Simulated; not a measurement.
# Pd4Nd2Si4, r2SCAN: a self-consistent calculation at fixed positions

Program: an electronic-structure code (development build), plane waves with its own PAW datasets. The cell is a known structure type with other elements put in, at an estimated volume. It was generated, and needn't be a real material.

## Input

Lengths are in Å, energies in eV and positions fractional. Keys for the starting density, mixing and convergence are left out.

```yaml
crystal:
  lattice:
    - [0.0, 4.23506251, 0.0]
    - [4.23506251, 0.0, 0.0]
    - [4.23506251, 4.23506251, -10.41003062]
  atoms:
    - { symbol: Pd, position: [0.75, 0.25, 0.25], spin: 1.0 }
    - { symbol: Pd, position: [0.75, 0.25, 0.75], spin: 1.0 }
    - { symbol: Pd, position: [0.25, 0.75, 0.25], spin: 1.0 }
    - { symbol: Pd, position: [0.25, 0.75, 0.75], spin: 1.0 }
    - { symbol: Nd, position: [0.0, 0.0, 0.0], spin: 3.0 }
    - { symbol: Nd, position: [0.0, 0.0, 0.5], spin: 3.0 }
    - { symbol: Si, position: [0.375, 0.375, 0.125], spin: 0.0 }
    - { symbol: Si, position: [0.375, 0.375, 0.625], spin: 0.0 }
    - { symbol: Si, position: [0.625, 0.625, 0.375], spin: 0.0 }
    - { symbol: Si, position: [0.625, 0.625, 0.875], spin: 0.0 }
kpoints:
  mp_grid: { grid: [5, 5, 2], shift: [0.5, 0.5, 0.5] }
magnetization:
  spin_polarized: true
scf:
  occupations: { method: fermi_dirac }
hamiltonian:
  pseudopotentials: { kind: paw }
  xc: r2scan
basis:
  ecutwfc: 500
```

## Result

- Free energy: -45199.0930 eV per cell, -4519.9093 eV per atom (its zero depends on the PAW datasets)
- Energy extrapolated to zero smearing: -45198.9557 eV per cell
- Valence electrons: 116
- k-points at the start of the run: 25 (the crystal's symmetry wasn't imposed)
- Spin: collinear
- Total spin moment of the cell: about 7.0 μB

Electrons near each atom are the smooth valence density's integral over a sphere (radii in Å: Pd 1.40, Nd 1.40, Si 1.40). The spheres may overlap, only waves up to 11 Å⁻¹ are summed, and the values aren't ionic charges. The spin moments are the program's own, from other spheres that don't overlap.

| Atom | Electrons | Spin moment, μB |
|---|---|---|
| Pd 1 | 17.50 | 0.02 |
| Pd 2 | 17.50 | 0.02 |
| Pd 3 | 17.50 | 0.02 |
| Pd 4 | 17.50 | 0.02 |
| Nd 5 | 11.46 | 3.28 |
| Nd 6 | 11.46 | 3.28 |
| Si 7 | 3.49 | 0.00 |
| Si 8 | 3.49 | 0.00 |
| Si 9 | 3.49 | 0.00 |
| Si 10 | 3.49 | 0.00 |

Long-wave Fourier components of the smooth valence density, as its integral over the cell times exp(-iG·r), in electrons:

| h k l | d, Å | Re | Im |
|---|---|---|---|
| 0 0 2 | 5.205 | -40.8 | 0.00 |
| 0 1 0 | 3.923 | 11.8 | 0.00 |
| 0 1 2 | 3.923 | 11.8 | 0.00 |
| 1 0 0 | 3.923 | 11.8 | 0.00 |
| 1 0 2 | 3.923 | 11.8 | 0.00 |
| 1 1 2 | 2.995 | -29.5 | 0.00 |
| 1 -1 0 | 2.995 | -29.5 | 0.00 |
| 0 1 4 | 2.684 | 13.2 | 0.00 |
| 0 1 -2 | 2.684 | 13.2 | 0.00 |
| 1 0 4 | 2.684 | 13.2 | 0.00 |
| 1 0 -2 | 2.684 | 13.2 | 0.00 |
| 0 0 4 | 2.603 | 49.1 | 0.00 |
| 1 1 0 | 2.596 | 51.6 | 0.00 |
| 1 1 4 | 2.596 | 51.6 | 0.00 |

This state isn't known to be the ground state. An open f shell has many self-consistent states, and a run often ends in a higher one.
